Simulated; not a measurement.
# B3C2Y2, PBE: a self-consistent calculation at fixed positions

Program: an electronic-structure code (development build), plane waves with its own PAW datasets. The cell is disordered. It was generated, and needn't be a real material.

## Input

Lengths are in Å, energies in eV and positions fractional. Keys for the starting density, mixing and convergence are left out.

```yaml
crystal:
  lattice:
    - [5.371726, 0.3013, 0.114306]
    - [-0.009688, 4.472472, -1.069335]
    - [-0.361512, 0.419343, 3.95655]
  atoms:
    - { symbol: B, position: [0.254203, 0.821043, 0.044494] }
    - { symbol: C, position: [0.034899, 0.240263, 0.103108] }
    - { symbol: C, position: [0.276304, 0.522316, 0.310786] }
    - { symbol: B, position: [0.963706, 0.353684, 0.569674] }
    - { symbol: B, position: [0.542265, 0.702428, 0.631608] }
    - { symbol: "Y", position: [0.816326, 0.740424, 0.169684] }
    - { symbol: "Y", position: [0.422487, 0.229396, 0.778325] }
kpoints:
  mp_grid: { grid: [4, 4, 5], shift: [0.5, 0.5, 0.5] }
magnetization:
  spin_polarized: false
scf:
  occupations: { method: fermi_dirac }
  lower_state_search: "off"
hamiltonian:
  pseudopotentials: { kind: paw }
  xc: pbe
basis:
  ecutwfc: 420
```

## Result

- Free energy: -8660.0506 eV per cell, -1237.1501 eV per atom (its zero depends on the PAW datasets)
- Energy extrapolated to zero smearing: -8660.0045 eV per cell
- Valence electrons: 39
- k-points at the start of the run: 40
- Spin: not polarised

Electrons near each atom are the smooth valence density's integral over a sphere (radii in Å: B 1.15, C 1.06, Y 1.40). The spheres may overlap, only waves up to 11 Å⁻¹ are summed, and the values aren't ionic charges.

| Atom | Electrons |
|---|---|
| B 1 | 2.54 |
| C 2 | 3.47 |
| C 3 | 3.59 |
| B 4 | 2.42 |
| B 5 | 2.64 |
| Y 6 | 9.05 |
| Y 7 | 9.12 |

Long-wave Fourier components of the smooth valence density, as its integral over the cell times exp(-iG·r), in electrons:

| h k l | d, Å | Re | Im |
|---|---|---|---|
| 1 0 0 | 5.366 | -1.37 | -1.52 |
| 0 1 0 | 4.557 | -3.39 | -0.27 |
| 0 0 1 | 3.956 | 4.58 | -1.86 |
| 1 1 0 | 3.544 | -8.36 | 3.17 |
| 1 -1 0 | 3.408 | 6.55 | -1.57 |
| 1 0 -1 | 3.276 | -1.79 | 9.13 |
| 0 1 -1 | 3.192 | -6.38 | -1.33 |
| 1 0 1 | 3.099 | 5.48 | -7.76 |
| 1 1 -1 | 2.838 | -1.22 | 0.00 |
| 0 1 1 | 2.817 | 10.1 | 2.84 |
| 2 0 0 | 2.683 | 0.29 | 7.04 |
| 1 -1 1 | 2.658 | 6.29 | -4.52 |
| 1 -1 -1 | 2.512 | -2.01 | -0.52 |
| 1 1 1 | 2.478 | -2.24 | 0.44 |

This state isn't known to be the ground state.
